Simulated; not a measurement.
# Ti2W2F8, RPBE: a self-consistent calculation at fixed positions

Program: an electronic-structure code (development build), plane waves with its own PAW datasets. The cell is a known structure type with other elements put in, at an estimated volume. It was generated, and needn't be a real material.

## Input

Lengths are in Å, energies in eV and positions fractional. Keys for the starting density, mixing and convergence are left out.

```yaml
crystal:
  lattice:
    - [4.96309971, 0.0, 0.0]
    - [0.0, 6.00623781, 0.0]
    - [-0.07570464, 0.0, 5.22571206]
  atoms:
    - { symbol: Ti, position: [0.5, 0.6742, 0.25] }
    - { symbol: Ti, position: [0.5, 0.3258, 0.75] }
    - { symbol: W, position: [0.0, 0.1819, 0.25] }
    - { symbol: W, position: [0.0, 0.8181, 0.75] }
    - { symbol: F, position: [0.216, 0.107, 0.937] }
    - { symbol: F, position: [0.784, 0.107, 0.563] }
    - { symbol: F, position: [0.784, 0.893, 0.063] }
    - { symbol: F, position: [0.216, 0.893, 0.437] }
    - { symbol: F, position: [0.256, 0.3766, 0.397] }
    - { symbol: F, position: [0.744, 0.3766, 0.103] }
    - { symbol: F, position: [0.744, 0.6234, 0.603] }
    - { symbol: F, position: [0.256, 0.6234, 0.897] }
  symmetry: { detect: false, time_reversal: true }
kpoints:
  mp_grid: { grid: [4, 3, 4], shift: [0.0, 0.5, 0.5] }
magnetization:
  spin_polarized: true
scf:
  occupations: { method: fermi_dirac }
  lower_state_search: "off"
hamiltonian:
  pseudopotentials: { kind: paw }
  xc: rpbe
basis:
  ecutwfc: 420
```

## Result

- Free energy: -32280.4969 eV per cell, -2690.0414 eV per atom (its zero depends on the PAW datasets)
- Energy extrapolated to zero smearing: -32280.3881 eV per cell
- Valence electrons: 108
- k-points at the start of the run: 24
- Spin: collinear
- Total spin moment of the cell: about 0.0 μB

Electrons near each atom are the smooth valence density's integral over a sphere (radii in Å: Ti 1.40, W 1.40, F 0.96). The spheres may overlap, only waves up to 11 Å⁻¹ are summed, and the values aren't ionic charges. The spin moments are the program's own, from other spheres that don't overlap.

| Atom | Electrons | Spin moment, μB |
|---|---|---|
| Ti 1 | 10.92 | -1.59 |
| Ti 2 | 10.92 | 1.59 |
| W 3 | 13.01 | -1.06 |
| W 4 | 13.01 | 1.06 |
| F 5 | 6.78 | -0.03 |
| F 6 | 6.78 | -0.03 |
| F 7 | 6.78 | 0.03 |
| F 8 | 6.78 | 0.03 |
| F 9 | 6.82 | -0.07 |
| F 10 | 6.82 | -0.07 |
| F 11 | 6.82 | 0.07 |
| F 12 | 6.82 | 0.07 |

Long-wave Fourier components of the smooth valence density, as its integral over the cell times exp(-iG·r), in electrons:

| h k l | d, Å | Re | Im |
|---|---|---|---|
| 0 1 0 | 6.006 | 1.90 | 0.00 |
| 1 0 0 | 4.963 | 6.35 | 0.00 |
| 0 1 1 | 3.942 | -5.73 | 0.00 |
| 0 1 -1 | 3.942 | 5.73 | 0.00 |
| 1 1 0 | 3.826 | 20.1 | 0.00 |
| 1 -1 0 | 3.826 | 20.1 | 0.00 |
| 1 1 -1 | 3.103 | 25.9 | 0.00 |
| 1 -1 -1 | 3.103 | -25.9 | 0.00 |
| 1 1 1 | 3.071 | -25.8 | 0.00 |
| 1 -1 1 | 3.071 | 25.8 | 0.00 |
| 0 2 0 | 3.003 | -13.0 | 0.00 |
| 0 0 2 | 2.613 | -6.27 | 0.00 |
| 0 2 1 | 2.604 | -0.55 | 0.00 |
| 0 2 -1 | 2.604 | 0.55 | 0.00 |

This state isn't known to be the ground state.
